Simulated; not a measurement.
# KF6Bi, PBE: a self-consistent calculation at fixed positions

Program: an electronic-structure code (development build), plane waves with its own PAW datasets. The cell is a known structure type with other elements put in, then strained and with its atoms displaced. It was generated, and needn't be a real material.

## Input

Lengths are in Å, energies in eV and positions fractional. Keys for the starting density, mixing and convergence are left out.

```yaml
crystal:
  lattice:
    - [3.863062, 2.223716, 2.686909]
    - [-3.907317, 2.253737, 2.725613]
    - [0.003871, -4.54857, 2.765282]
  atoms:
    - { symbol: K, position: [0.51283, 0.484488, 0.475412] }
    - { symbol: F, position: [0.719732, 0.794847, 0.138686] }
    - { symbol: F, position: [0.098895, 0.697374, 0.84033] }
    - { symbol: F, position: [0.753934, 0.079686, 0.688722] }
    - { symbol: F, position: [0.324138, 0.229687, 0.916008] }
    - { symbol: F, position: [0.873012, 0.278001, 0.218931] }
    - { symbol: F, position: [0.204995, 0.896135, 0.284059] }
    - { symbol: Bi, position: [0.000676, 0.983816, 0.981754] }
kpoints:
  mp_grid: { grid: [4, 4, 4], shift: [0.0, 0.0, 0.5] }
magnetization:
  spin_polarized: false
scf:
  occupations: { method: fermi_dirac }
  lower_state_search: "off"
hamiltonian:
  pseudopotentials: { kind: paw }
  xc: pbe
basis:
  ecutwfc: 420
```

## Result

- Free energy: -18783.9646 eV per cell, -2347.9956 eV per atom (its zero depends on the PAW datasets)
- Energy extrapolated to zero smearing: -18783.9646 eV per cell
- Valence electrons: 66
- k-points at the start of the run: 32
- Spin: not polarised

Electrons near each atom are the smooth valence density's integral over a sphere (radii in Å: K 1.40, F 0.96, Bi 1.40). The spheres may overlap, only waves up to 11 Å⁻¹ are summed, and the values aren't ionic charges.

| Atom | Electrons |
|---|---|
| K 1 | 7.78 |
| F 2 | 6.71 |
| F 3 | 6.84 |
| F 4 | 6.65 |
| F 5 | 6.64 |
| F 6 | 6.65 |
| F 7 | 6.72 |
| Bi 8 | 13.64 |

Long-wave Fourier components of the smooth valence density, as its integral over the cell times exp(-iG·r), in electrons:

| h k l | d, Å | Re | Im |
|---|---|---|---|
| 0 0 1 | 5.267 | 15.1 | -2.89 |
| 0 1 0 | 5.213 | 14.6 | 0.76 |
| 1 0 0 | 5.148 | 11.9 | 2.27 |
| 0 1 -1 | 3.923 | 9.98 | 1.62 |
| 1 0 -1 | 3.897 | 12.1 | -3.42 |
| 1 -1 0 | 3.885 | 11.0 | -3.06 |
| 0 1 1 | 3.520 | 14.8 | 2.82 |
| 1 0 1 | 3.499 | 17.5 | -3.42 |
| 1 1 0 | 3.475 | 15.8 | 5.84 |
| 1 -1 -1 | 3.127 | 8.50 | -1.85 |
| 1 -1 1 | 3.126 | 7.65 | -3.91 |
| 1 1 -1 | 3.115 | 11.4 | 5.40 |
| 1 1 1 | 2.725 | -21.7 | 1.40 |
| 0 0 2 | 2.634 | -2.62 | 3.50 |

This state isn't known to be the ground state.
